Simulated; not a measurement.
# Tl4K2O6, a composed functional: a self-consistent calculation at fixed positions

Program: an electronic-structure code (development build), plane waves with its own PAW datasets. The cell is a known structure type with other elements put in, at an estimated volume. It was generated, and needn't be a real material.

## Input

Lengths are in Å, energies in eV and positions fractional. Keys for the starting density, mixing and convergence are left out.

```yaml
crystal:
  lattice:
    - [3.380877, 5.855848, 0.0]
    - [-3.380877, 5.855848, 0.0]
    - [-3.380877, 1.951946, 6.968848]
  atoms:
    - { symbol: Tl, position: [0.0, 0.5, 0.0] }
    - { symbol: Tl, position: [0.5, 0.0, 0.0] }
    - { symbol: Tl, position: [0.5, 0.5, 0.0] }
    - { symbol: Tl, position: [0.0, 0.0, 0.0] }
    - { symbol: K, position: [0.1686, 0.6628, 0.5058] }
    - { symbol: K, position: [0.8314, 0.3372, 0.4942] }
    - { symbol: O, position: [0.1224, 0.7552, 0.8497] }
    - { symbol: O, position: [0.1224, 0.2727, 0.8497] }
    - { symbol: O, position: [0.6049, 0.2727, 0.8497] }
    - { symbol: O, position: [0.8776, 0.2448, 0.1503] }
    - { symbol: O, position: [0.3951, 0.7273, 0.1503] }
    - { symbol: O, position: [0.8776, 0.7273, 0.1503] }
kpoints:
  mp_grid: { grid: [3, 4, 3], shift: [0.0, 0.5, 0.0] }
magnetization:
  spin_polarized: false
scf:
  occupations: { method: fermi_dirac }
  lower_state_search: "off"
hamiltonian:
  pseudopotentials: { kind: paw }
  xc: { exchange: { b88: 0.26, pbe: 0.74 }, correlation: lda }
basis:
  ecutwfc: 420
```

## Result

- Free energy: -52769.4226 eV per cell, -4397.4519 eV per atom (its zero depends on the PAW datasets)
- Energy extrapolated to zero smearing: -52769.3878 eV per cell
- Valence electrons: 106
- k-points at the start of the run: 18
- Spin: not polarised

Electrons near each atom are the smooth valence density's integral over a sphere (radii in Å: Tl 1.40, K 1.40, O 0.95). The spheres may overlap, only waves up to 11 Å⁻¹ are summed, and the values aren't ionic charges.

| Atom | Electrons |
|---|---|
| Tl 1 | 11.42 |
| Tl 2 | 11.42 |
| Tl 3 | 11.42 |
| Tl 4 | 11.35 |
| K 5 | 7.80 |
| K 6 | 7.80 |
| O 7 | 5.62 |
| O 8 | 5.62 |
| O 9 | 5.62 |
| O 10 | 5.62 |
| O 11 | 5.62 |
| O 12 | 5.62 |

Long-wave Fourier components of the smooth valence density, as its integral over the cell times exp(-iG·r), in electrons:

| h k l | d, Å | Re | Im |
|---|---|---|---|
| 0 0 1 | 6.969 | 50.0 | 0.00 |
| 0 1 1 | 5.639 | 14.6 | 0.00 |
| 1 1 0 | 5.639 | 14.6 | 0.00 |
| 1 0 0 | 5.639 | 14.6 | 0.00 |
| 0 1 0 | 5.109 | -10.2 | 0.00 |
| 1 0 -1 | 5.109 | -10.2 | 0.00 |
| 1 1 1 | 5.109 | -10.2 | 0.00 |
| 1 1 -1 | 3.899 | 4.91 | 0.00 |
| 0 1 2 | 3.899 | 4.92 | 0.00 |
| 1 0 1 | 3.899 | 4.92 | 0.00 |
| 0 0 2 | 3.484 | 33.3 | 0.00 |
| 0 1 -1 | 3.403 | -3.07 | 0.00 |
| 1 0 -2 | 3.403 | -3.07 | 0.00 |
| 1 1 2 | 3.403 | -3.07 | 0.00 |

This state isn't known to be the ground state.
